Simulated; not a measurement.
# Ca2Co2S4, PBE: a self-consistent calculation at fixed positions

Program: an electronic-structure code (development build), plane waves with its own PAW datasets. The cell is a known structure type with other elements put in, at an estimated volume. It was generated, and needn't be a real material.

## Input

Lengths are in Å, energies in eV and positions fractional. Keys for the starting density, mixing and convergence are left out.

```yaml
crystal:
  lattice:
    - [5.627091, 0.0, 0.0]
    - [0.0, 5.627091, 0.0]
    - [0.0, 0.0, 5.545941]
  atoms:
    - { symbol: Ca, position: [0.0, 0.0, 0.0] }
    - { symbol: Ca, position: [0.5, 0.5, 0.0] }
    - { symbol: Co, position: [0.5, 0.0, 0.5] }
    - { symbol: Co, position: [0.0, 0.5, 0.5] }
    - { symbol: S, position: [0.25, 0.25, 0.19] }
    - { symbol: S, position: [0.25, 0.75, 0.81] }
    - { symbol: S, position: [0.75, 0.75, 0.19] }
    - { symbol: S, position: [0.75, 0.25, 0.81] }
kpoints:
  mp_grid: { grid: [3, 3, 3], shift: [0.5, 0.5, 0.0] }
magnetization:
  spin_polarized: false
scf:
  occupations: { method: fermi_dirac }
  lower_state_search: "off"
hamiltonian:
  pseudopotentials: { kind: paw }
  xc: pbe
basis:
  ecutwfc: 420
```

## Result

- Free energy: -17490.5304 eV per cell, -2186.3163 eV per atom (its zero depends on the PAW datasets)
- Energy extrapolated to zero smearing: -17490.2540 eV per cell
- Valence electrons: 78
- k-points at the start of the run: 6
- Spin: not polarised

Electrons near each atom are the smooth valence density's integral over a sphere (radii in Å: Ca 1.40, Co 1.39, S 1.32). The spheres may overlap, only waves up to 11 Å⁻¹ are summed, and the values aren't ionic charges.

| Atom | Electrons |
|---|---|
| Ca 1 | 9.46 |
| Ca 2 | 9.46 |
| Co 3 | 15.86 |
| Co 4 | 15.86 |
| S 5 | 5.50 |
| S 6 | 5.50 |
| S 7 | 5.50 |
| S 8 | 5.50 |

Long-wave Fourier components of the smooth valence density, as its integral over the cell times exp(-iG·r), in electrons:

| h k l | d, Å | Re | Im |
|---|---|---|---|
| 0 0 1 | 5.546 | -7.23 | 0.00 |
| 1 1 0 | 3.979 | -14.0 | 0.00 |
| 1 -1 0 | 3.979 | -14.0 | 0.00 |
| 1 1 1 | 3.233 | 38.0 | 11.3 |
| 1 1 -1 | 3.233 | 38.0 | -11.3 |
| 1 -1 1 | 3.233 | 38.0 | -11.3 |
| 1 -1 -1 | 3.233 | 38.0 | 11.3 |
| 0 2 0 | 2.813 | 25.6 | 0.00 |
| 2 0 0 | 2.813 | 25.6 | 0.00 |
| 0 0 2 | 2.773 | 28.2 | 0.00 |
| 0 2 1 | 2.509 | -15.7 | 0.00 |
| 0 2 -1 | 2.509 | -15.7 | 0.00 |
| 2 0 1 | 2.509 | -15.7 | 0.00 |
| 2 0 -1 | 2.509 | -15.7 | 0.00 |

This state isn't known to be the ground state.
